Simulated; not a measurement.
# NCH3, a composed functional: a self-consistent calculation at fixed positions

Program: an electronic-structure code (development build), plane waves with its own PAW datasets. The system is an isolated atom, molecule or cluster in a periodic box.

## Input

Lengths are in Å, energies in eV and positions fractional. Keys for the starting density, mixing and convergence are left out.

```yaml
crystal:
  lattice:
    - [11.351706, 0.0, 0.0]
    - [0.0, 12.195416, 0.0]
    - [0.0, 0.0, 11.73779]
  atoms:
    - { symbol: "N", position: [0.436951083, 0.548224518, 0.510548354] }
    - { symbol: C, position: [0.492526046, 0.458904113, 0.487308418] }
    - { symbol: H, position: [0.466688688, 0.59327829, 0.577421281] }
    - { symbol: H, position: [0.47113496, 0.40672171, 0.422578719] }
    - { symbol: H, position: [0.563048917, 0.433800162, 0.540512083] }
kpoints:
  mp_grid: { grid: [1, 1, 1], shift: [0, 0, 0] }
magnetization:
  spin_polarized: false
scf:
  occupations: { method: fermi_dirac }
hamiltonian:
  pseudopotentials: { kind: paw }
  xc: { exchange: pbesol, correlation: pbesol, exx: { coeff: 0.411 } }
basis:
  ecutwfc: 420
```

## Result

- Free energy: -676.8425 eV per cell, -135.3685 eV per atom (its zero depends on the PAW datasets)
- Valence electrons: 12
- k-points at the start of the run: 1
- Spin: not polarised

Electrons near each atom are the smooth valence density's integral over a sphere (radii in Å: N 1.02, C 1.06, H 0.66). The spheres may overlap, only waves up to 11 Å⁻¹ are summed, and the values aren't ionic charges.

| Atom | Electrons |
|---|---|
| N 1 | 5.36 |
| C 2 | 4.82 |
| H 3 | 0.97 |
| H 4 | 0.97 |
| H 5 | 0.92 |

Long-wave Fourier components of the smooth valence density, as its integral over the cell times exp(-iG·r), in electrons:

| h k l | d, Å | Re | Im |
|---|---|---|---|
| 0 1 0 | 12.195 | -10.9 | 0.18 |
| 0 0 1 | 11.738 | -11.4 | 0.18 |
| 1 0 0 | 11.352 | -11.0 | -2.21 |
| 0 1 1 | 8.457 | 9.92 | -0.36 |
| 0 1 -1 | 8.457 | 10.8 | -0.02 |
| 1 1 0 | 8.309 | 10.8 | 1.95 |
| 1 -1 0 | 8.309 | 9.35 | 2.09 |
| 1 0 1 | 8.160 | 10.5 | 1.97 |
| 1 0 -1 | 8.160 | 10.5 | 2.25 |
| 1 1 1 | 6.782 | -9.81 | -1.58 |
| 1 1 -1 | 6.782 | -10.7 | -2.11 |
| 1 -1 1 | 6.782 | -9.34 | -2.02 |
| 1 -1 -1 | 6.782 | -8.40 | -2.01 |
| 0 2 0 | 6.098 | 8.12 | -0.34 |

This state isn't known to be the ground state.
